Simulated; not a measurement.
# Se2NdRb, PBE +U: a self-consistent calculation at fixed positions

Program: an electronic-structure code (development build), plane waves with its own PAW datasets. The cell is strained, with displaced atoms. It was generated, and needn't be a real material.

## Input

Lengths are in Å, energies in eV and positions fractional. Keys for the starting density, mixing and convergence are left out.

```yaml
crystal:
  lattice:
    - [2.099277, 3.640647, 0.053745]
    - [-2.19753, 3.697373, 0.02921]
    - [0.077529, -2.358595, 7.845682]
  atoms:
    - { symbol: Se, position: [0.254977, 0.207335, 0.692523] }
    - { symbol: Se, position: [0.816117, 0.762583, 0.313608] }
    - { symbol: Nd, position: [0.542546, 0.497664, 0.506783] }
    - { symbol: Rb, position: [0.018614, 0.994878, 0.021894] }
kpoints:
  mp_grid: { grid: [5, 5, 3], shift: [0.5, 0.5, 0.0] }
magnetization:
  spin_polarized: true
scf:
  occupations: { method: cold, width: 0.0744 }
hamiltonian:
  pseudopotentials: { kind: paw }
  xc: pbe
  hubbard:
    projectors: all-electron-ortho-atomic
    sites: [{ species: Nd, l: f, u_eff: 5.69 }]
basis:
  ecutwfc: 420
```

## Result

- Free energy: -21542.5296 eV per cell, -5385.6324 eV per atom (its zero depends on the PAW datasets)
- Energy extrapolated to zero smearing: -21542.5296 eV per cell
- Valence electrons: 55
- k-points at the start of the run: 38
- Spin: collinear
- Total spin moment of the cell: about 3.0 μB

Electrons near each atom are the smooth valence density's integral over a sphere (radii in Å: Se 1.40, Nd 1.40, Rb 1.40). The spheres may overlap, only waves up to 11 Å⁻¹ are summed, and the values aren't ionic charges. The spin moments are the program's own, from other spheres that don't overlap.

| Atom | Electrons | Spin moment, μB |
|---|---|---|
| Se 1 | 15.16 | -0.03 |
| Se 2 | 15.17 | -0.03 |
| Nd 3 | 11.45 | 2.98 |
| Rb 4 | 7.47 | 0.00 |

Eigenvalues of the Hubbard occupation matrices (spin up; spin down):

- Nd 3 4f: 0.00 0.01 0.02 0.03 1.00 1.00 1.00; 0.00 0.00 0.00 0.01 0.01 0.01 0.02

Long-wave Fourier components of the smooth valence density, as its integral over the cell times exp(-iG·r), in electrons:

| h k l | d, Å | Re | Im |
|---|---|---|---|
| 0 0 1 | 7.871 | -15.7 | -0.33 |
| 0 0 2 | 3.936 | -4.65 | -1.51 |
| 0 1 0 | 3.705 | 1.41 | 0.47 |
| 1 0 0 | 3.632 | 2.04 | 0.47 |
| 1 1 -1 | 3.611 | -2.25 | 1.88 |
| 0 1 -1 | 3.573 | -10.8 | -1.40 |
| 1 1 0 | 3.525 | -9.85 | 0.52 |
| 1 0 -1 | 3.478 | -10.6 | 3.16 |
| 0 1 1 | 3.167 | 30.7 | 0.80 |
| 1 0 1 | 3.143 | 29.3 | -7.76 |
| 1 1 -2 | 3.084 | 31.4 | -2.17 |
| 0 1 -2 | 2.935 | 9.42 | 2.18 |
| 1 1 1 | 2.929 | 12.4 | -1.19 |
| 1 0 -2 | 2.865 | 9.06 | -0.38 |

This state isn't known to be the ground state. An open f shell has many self-consistent states, and a run often ends in a higher one.
